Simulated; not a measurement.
# SO4Be, r2SCAN: a self-consistent calculation at fixed positions

Program: an electronic-structure code (development build), plane waves with its own PAW datasets. The cell is a crystal's, with a point defect. It was generated, and needn't be a real material.

## Input

Lengths are in Å, energies in eV and positions fractional. Keys for the starting density, mixing and convergence are left out.

```yaml
crystal:
  lattice:
    - [-0.002368, 4.426949, 0.002138]
    - [4.444987, -0.002368, -0.011803]
    - [2.230379, 2.210647, -3.408664]
  atoms:
    - { symbol: S, position: [0.008084, 0.005026, 0.013085] }
    - { symbol: O, position: [0.737133, 0.259535, 0.485659] }
    - { symbol: O, position: [0.382535, 0.012582, 0.741502] }
    - { symbol: O, position: [0.003704, 0.105054, 0.262785] }
    - { symbol: O, position: [0.898499, 0.250836, 0.739962] }
    - { symbol: Be, position: [0.746049, 0.637027, 0.248493] }
kpoints:
  mp_grid: { grid: [5, 5, 5], shift: [0.5, 0.0, 0.5] }
magnetization:
  spin_polarized: false
scf:
  occupations: { method: gaussian, width: 0.0138 }
  lower_state_search: "off"
hamiltonian:
  pseudopotentials: { kind: paw }
  xc: r2scan
basis:
  ecutwfc: 500
```

## Result

- Free energy: -3255.2208 eV per cell, -542.5368 eV per atom (its zero depends on the PAW datasets)
- Energy extrapolated to zero smearing: -3255.2206 eV per cell
- Valence electrons: 32
- k-points at the start of the run: 63
- Spin: not polarised

Electrons near each atom are the smooth valence density's integral over a sphere (radii in Å: S 1.32, O 0.95, Be 1.31). The spheres may overlap, only waves up to 11 Å⁻¹ are summed, and the values aren't ionic charges.

| Atom | Electrons |
|---|---|
| S 1 | 9.43 |
| O 2 | 5.94 |
| O 3 | 6.03 |
| O 4 | 6.09 |
| O 5 | 5.96 |
| Be 6 | 4.07 |

Long-wave Fourier components of the smooth valence density, as the integral over the cell of the density times exp(-iG·r), in electrons:

| h k l | d, Å | Re | Im |
|---|---|---|---|
| 0 1 1 | 3.731 | 5.49 | 6.38 |
| 1 0 0 | 3.713 | 8.31 | 5.04 |
| 0 1 0 | 3.713 | 11.2 | -12.4 |
| 1 0 1 | 3.710 | 4.59 | -9.65 |
| 0 0 1 | 3.404 | -2.49 | 3.24 |
| 1 -1 0 | 3.138 | -3.41 | 1.84 |
| 1 1 1 | 3.135 | 1.31 | -3.89 |
| 1 -1 -1 | 2.312 | 3.41 | 7.92 |
| 1 1 2 | 2.309 | 2.72 | 8.37 |
| 1 1 0 | 2.302 | 6.70 | -7.35 |
| 1 -1 1 | 2.302 | 6.14 | -7.23 |
| 0 2 1 | 2.223 | 1.43 | -0.77 |
| 2 0 1 | 2.213 | -2.55 | -1.35 |
| 0 1 2 | 2.025 | -4.05 | 1.88 |

This state isn't known to be the ground state.
